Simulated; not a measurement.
# Te8Os4, a composed functional: a self-consistent calculation at fixed positions

Program: an electronic-structure code (development build), plane waves with its own PAW datasets. The cell matches entry 8104490 of the Crystallography Open Database, at 0.963 times its volume per atom.

## Input

Lengths are in Å, energies in eV and positions fractional. Keys for the starting density, mixing and convergence are left out.

```yaml
crystal:
  lattice:
    - [6.31603594, 0.0, 0.0]
    - [0.0, 6.31603594, 0.0]
    - [0.0, 0.0, 6.31603594]
  atoms:
    - { symbol: Te, position: [0.3729, 0.3729, 0.3729] }
    - { symbol: Te, position: [0.1271, 0.6271, 0.8729] }
    - { symbol: Te, position: [0.8729, 0.1271, 0.6271] }
    - { symbol: Te, position: [0.6271, 0.8729, 0.1271] }
    - { symbol: Te, position: [0.6271, 0.6271, 0.6271] }
    - { symbol: Te, position: [0.8729, 0.3729, 0.1271] }
    - { symbol: Te, position: [0.1271, 0.8729, 0.3729] }
    - { symbol: Te, position: [0.3729, 0.1271, 0.8729] }
    - { symbol: Os, position: [0.0, 0.0, 0.0] }
    - { symbol: Os, position: [0.5, 0.0, 0.5] }
    - { symbol: Os, position: [0.5, 0.5, 0.0] }
    - { symbol: Os, position: [0.0, 0.5, 0.5] }
kpoints:
  mp_grid: { grid: [3, 3, 3], shift: [0.5, 0.5, 0.5] }
magnetization:
  spin_polarized: false
scf:
  occupations: { method: fermi_dirac }
  lower_state_search: "off"
hamiltonian:
  pseudopotentials: { kind: paw }
  xc:
    exchange: { pbe: { weight: 1.0, kappa: 0.886, mu: 0.2237 } }
    correlation: pbesol
basis:
  ecutwfc: 420
```

## Result

- Free energy: -101594.5502 eV per cell, -8466.2125 eV per atom (its zero depends on the PAW datasets)
- Energy extrapolated to zero smearing: -101594.5424 eV per cell
- Valence electrons: 192
- k-points at the start of the run: 4
- Spin: not polarised

Electrons near each atom are the smooth valence density's integral over a sphere (radii in Å: Te 1.40, Os 1.40). The spheres may overlap, only waves up to 11 Å⁻¹ are summed, and the values aren't ionic charges.

| Atom | Electrons |
|---|---|
| Te 1 | 14.34 |
| Te 2 | 14.34 |
| Te 3 | 14.34 |
| Te 4 | 14.34 |
| Te 5 | 14.34 |
| Te 6 | 14.34 |
| Te 7 | 14.34 |
| Te 8 | 14.34 |
| Os 9 | 15.15 |
| Os 10 | 15.15 |
| Os 11 | 15.15 |
| Os 12 | 15.15 |

Long-wave Fourier components of the smooth valence density, as its integral over the cell times exp(-iG·r), in electrons:

| h k l | d, Å | Re | Im |
|---|---|---|---|
| 1 1 1 | 3.647 | 14.0 | 0.00 |
| 1 1 -1 | 3.647 | 14.0 | 0.00 |
| 1 -1 1 | 3.647 | 14.0 | 0.00 |
| 1 -1 -1 | 3.647 | 14.0 | 0.00 |
| 0 0 2 | 3.158 | 36.6 | 0.00 |
| 0 2 0 | 3.158 | 36.6 | 0.00 |
| 2 0 0 | 3.158 | 36.6 | 0.00 |
| 0 2 1 | 2.825 | 50.7 | 0.00 |
| 0 2 -1 | 2.825 | -50.7 | 0.00 |
| 1 0 2 | 2.825 | 50.7 | 0.00 |
| 1 0 -2 | 2.825 | -50.7 | 0.00 |
| 2 1 0 | 2.825 | 50.7 | 0.00 |
| 2 -1 0 | 2.825 | -50.7 | 0.00 |
| 1 1 2 | 2.579 | -32.5 | 0.00 |

This state isn't known to be the ground state.
